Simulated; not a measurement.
# Rb2Ga14, a composed functional: a self-consistent calculation at fixed positions

Program: an electronic-structure code (development build), plane waves with its own PAW datasets. The cell is strained, with displaced atoms. It was generated, and needn't be a real material.

## Input

Lengths are in Å, energies in eV and positions fractional. Keys for the starting density, mixing and convergence are left out.

```yaml
crystal:
  lattice:
    - [6.510522, -0.183829, -0.015575]
    - [-3.414461, 5.77443, -0.048762]
    - [-3.330791, 1.891904, 9.079632]
  atoms:
    - { symbol: Rb, position: [0.215013, 0.799194, 0.596296] }
    - { symbol: Rb, position: [0.789915, 0.175889, 0.403875] }
    - { symbol: Ga, position: [0.199152, 0.873062, 0.928965] }
    - { symbol: Ga, position: [0.187633, 0.441794, 0.939373] }
    - { symbol: Ga, position: [0.552524, 0.765821, 0.927293] }
    - { symbol: Ga, position: [0.79515, 0.174763, 0.04502] }
    - { symbol: Ga, position: [0.397756, 0.150123, 0.070773] }
    - { symbol: Ga, position: [0.815879, 0.581731, 0.047141] }
    - { symbol: Ga, position: [0.463295, 0.554587, 0.367635] }
    - { symbol: Ga, position: [0.582625, 0.480183, 0.645676] }
    - { symbol: Ga, position: [0.210205, 0.777329, 0.243414] }
    - { symbol: Ga, position: [0.202674, 0.186546, 0.222205] }
    - { symbol: Ga, position: [0.799651, 0.769842, 0.234935] }
    - { symbol: Ga, position: [0.757361, 0.212812, 0.779689] }
    - { symbol: Ga, position: [0.19449, 0.258905, 0.758266] }
    - { symbol: Ga, position: [0.784814, 0.803963, 0.762929] }
kpoints:
  mp_grid: { grid: [4, 3, 2], shift: [0.5, 0.5, 0.5] }
magnetization:
  spin_polarized: false
scf:
  occupations: { method: fermi_dirac }
  lower_state_search: "off"
hamiltonian:
  pseudopotentials: { kind: paw }
  xc: { exchange: r2scan, correlation: pbe }
basis:
  ecutwfc: 500
```

## Result

- Free energy: -59610.9917 eV per cell, -3725.6870 eV per atom (its zero depends on the PAW datasets)
- Energy extrapolated to zero smearing: -59610.9583 eV per cell
- Valence electrons: 200
- k-points at the start of the run: 12
- Spin: not polarised

Electrons near each atom are the smooth valence density's integral over a sphere (radii in Å: Rb 1.40, Ga 1.40). The spheres may overlap, only waves up to 11 Å⁻¹ are summed, and the values aren't ionic charges.

| Atom | Electrons |
|---|---|
| Rb 1 | 7.52 |
| Rb 2 | 7.50 |
| Ga 3 | 12.29 |
| Ga 4 | 12.36 |
| Ga 5 | 12.40 |
| Ga 6 | 12.22 |
| Ga 7 | 12.43 |
| Ga 8 | 12.22 |
| Ga 9 | 12.09 |
| Ga 10 | 12.23 |
| Ga 11 | 12.17 |
| Ga 12 | 12.17 |
| Ga 13 | 12.13 |
| Ga 14 | 12.18 |
| Ga 15 | 12.08 |
| Ga 16 | 12.26 |

Long-wave Fourier components of the smooth valence density, as the integral over the cell of the density times exp(-iG·r), in electrons:

| h k l | d, Å | Re | Im |
|---|---|---|---|
| 0 0 1 | 9.089 | 47.3 | 3.65 |
| 1 -1 -1 | 5.652 | 2.76 | -2.21 |
| 0 1 0 | 5.579 | -3.10 | 4.81 |
| 1 0 0 | 5.386 | -5.65 | 0.58 |
| 1 -1 0 | 5.335 | 21.1 | -1.09 |
| 0 1 1 | 5.201 | 20.0 | -8.02 |
| 1 0 -1 | 5.135 | 20.7 | -0.05 |
| 0 0 2 | 4.545 | -16.7 | 4.72 |
| 0 1 -1 | 4.406 | 2.88 | 1.86 |
| 1 -1 -2 | 4.399 | 4.79 | 2.51 |
| 1 0 1 | 4.255 | -2.32 | -4.48 |
| 1 -1 1 | 3.979 | -22.8 | -2.84 |
| 1 0 -2 | 3.905 | -18.9 | 1.93 |
| 0 1 2 | 3.892 | -20.9 | -3.57 |

This state isn't known to be the ground state.
